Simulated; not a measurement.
# LaF2Cs, PBE: a self-consistent calculation at fixed positions

Program: an electronic-structure code (development build), plane waves with its own PAW datasets. The cell is a known structure type with other elements put in, then strained and with its atoms displaced. It was generated, and needn't be a real material.

## Input

Lengths are in Å, energies in eV and positions fractional. Keys for the starting density, mixing and convergence are left out.

```yaml
crystal:
  lattice:
    - [3.925857, 0.001576, -0.001194]
    - [-1.961564, 3.397675, 0.000889]
    - [-1.964598, 1.132634, 6.987921]
  atoms:
    - { symbol: La, position: [0.51684, 0.517033, 0.478279] }
    - { symbol: F, position: [0.227788, 0.7697, 0.722888] }
    - { symbol: F, position: [0.781586, 0.233192, 0.296366] }
    - { symbol: Cs, position: [0.031528, 0.023246, 0.016843] }
kpoints:
  mp_grid: { grid: [5, 5, 3], shift: [0.0, 0.5, 0.0] }
magnetization:
  spin_polarized: false
scf:
  occupations: { method: fermi_dirac, width: 0.0146 }
  lower_state_search: "off"
hamiltonian:
  pseudopotentials: { kind: paw }
  xc: pbe
basis:
  ecutwfc: 420
```

## Result

- Free energy: -13541.1451 eV per cell, -3385.2863 eV per atom (its zero depends on the PAW datasets)
- Energy extrapolated to zero smearing: -13541.1438 eV per cell
- Valence electrons: 34
- k-points at the start of the run: 38
- Spin: not polarised

Electrons near each atom are the smooth valence density's integral over a sphere (radii in Å: La 1.40, F 0.96, Cs 1.40). The spheres may overlap, only waves up to 11 Å⁻¹ are summed, and the values aren't ionic charges.

| Atom | Electrons |
|---|---|
| La 1 | 8.24 |
| F 2 | 6.65 |
| F 3 | 6.69 |
| Cs 4 | 6.73 |

Long-wave Fourier components of the smooth valence density, as its integral over the cell times exp(-iG·r), in electrons:

| h k l | d, Å | Re | Im |
|---|---|---|---|
| 0 0 1 | 6.987 | -4.81 | -1.77 |
| 0 0 2 | 3.494 | -1.75 | 1.91 |
| 1 0 0 | 3.357 | 0.85 | -0.40 |
| 1 -1 -1 | 3.355 | -1.60 | 0.92 |
| 0 1 0 | 3.355 | 0.28 | 0.07 |
| 1 0 -1 | 3.235 | -3.55 | -1.71 |
| 0 1 1 | 3.233 | -3.46 | 0.01 |
| 1 -1 0 | 3.232 | -3.03 | -0.01 |
| 1 0 1 | 2.852 | 16.0 | -1.51 |
| 1 -1 -2 | 2.852 | 16.6 | 0.47 |
| 0 1 -1 | 2.851 | 16.2 | -0.51 |
| 1 0 -2 | 2.642 | 2.03 | 1.44 |
| 0 1 2 | 2.640 | 2.23 | -1.68 |
| 1 -1 1 | 2.639 | 3.92 | -1.13 |

This state isn't known to be the ground state.
